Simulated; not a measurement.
# I6Y2, r2SCAN: a self-consistent calculation at fixed positions

Program: an electronic-structure code (development build), plane waves with its own PAW datasets. The cell matches entry 2206574 of the Crystallography Open Database, at 1.018 times its volume per atom.

## Input

Lengths are in Å, energies in eV and positions fractional. Keys for the starting density, mixing and convergence are left out.

```yaml
crystal:
  lattice:
    - [7.531694, 0.0, 0.0]
    - [-3.765847, 6.522646, 0.0]
    - [-3.765847, 2.174215, 7.002109]
  atoms:
    - { symbol: I, position: [0.07123, 0.58246, 0.24936] }
    - { symbol: I, position: [0.41754, 0.23941, 0.24936] }
    - { symbol: I, position: [0.76059, 0.92877, 0.24936] }
    - { symbol: I, position: [0.92877, 0.41754, 0.75064] }
    - { symbol: I, position: [0.58246, 0.76059, 0.75064] }
    - { symbol: I, position: [0.23941, 0.07123, 0.75064] }
    - { symbol: "Y", position: [0.16627, 0.83373, 0.49881] }
    - { symbol: "Y", position: [0.83373, 0.16627, 0.50119] }
kpoints:
  mp_grid: { grid: [3, 3, 3], shift: [0.0, 0.0, 0.5] }
magnetization:
  spin_polarized: false
scf:
  occupations: { method: gaussian, width: 0.2348 }
  lower_state_search: "off"
hamiltonian:
  pseudopotentials: { kind: paw }
  xc: r2scan
basis:
  ecutwfc: 500
```

## Result

- Free energy: -52900.8038 eV per cell, -6612.6005 eV per atom (its zero depends on the PAW datasets)
- Energy extrapolated to zero smearing: -52900.8038 eV per cell
- Valence electrons: 124
- k-points at the start of the run: 6
- Spin: not polarised

Electrons near each atom are the smooth valence density's integral over a sphere (radii in Å: I 1.40, Y 1.40). The spheres may overlap, only waves up to 11 Å⁻¹ are summed, and the values aren't ionic charges.

| Atom | Electrons |
|---|---|
| I 1 | 15.14 |
| I 2 | 15.14 |
| I 3 | 15.14 |
| I 4 | 15.14 |
| I 5 | 15.14 |
| I 6 | 15.14 |
| Y 7 | 8.72 |
| Y 8 | 8.72 |

Long-wave Fourier components of the smooth valence density, as its integral over the cell times exp(-iG·r), in electrons:

| h k l | d, Å | Re | Im |
|---|---|---|---|
| 0 0 1 | 7.002 | -17.8 | 0.00 |
| 0 1 0 | 6.229 | 11.6 | 0.00 |
| 1 0 0 | 6.229 | 11.6 | 0.00 |
| 1 -1 -1 | 6.229 | 11.6 | 0.00 |
| 0 1 1 | 5.541 | -10.1 | 0.00 |
| 1 0 -1 | 5.541 | -10.1 | 0.00 |
| 1 -1 0 | 5.541 | -10.1 | 0.00 |
| 1 0 1 | 4.090 | -5.13 | 0.00 |
| 1 -1 -2 | 4.090 | -5.13 | 0.00 |
| 0 1 -1 | 4.090 | -5.13 | 0.00 |
| 1 1 0 | 3.766 | -22.9 | 0.00 |
| 2 -1 -1 | 3.766 | -22.9 | 0.00 |
| 1 -2 -1 | 3.766 | -22.9 | 0.00 |
| 0 1 2 | 3.532 | 3.59 | 0.00 |

This state isn't known to be the ground state.
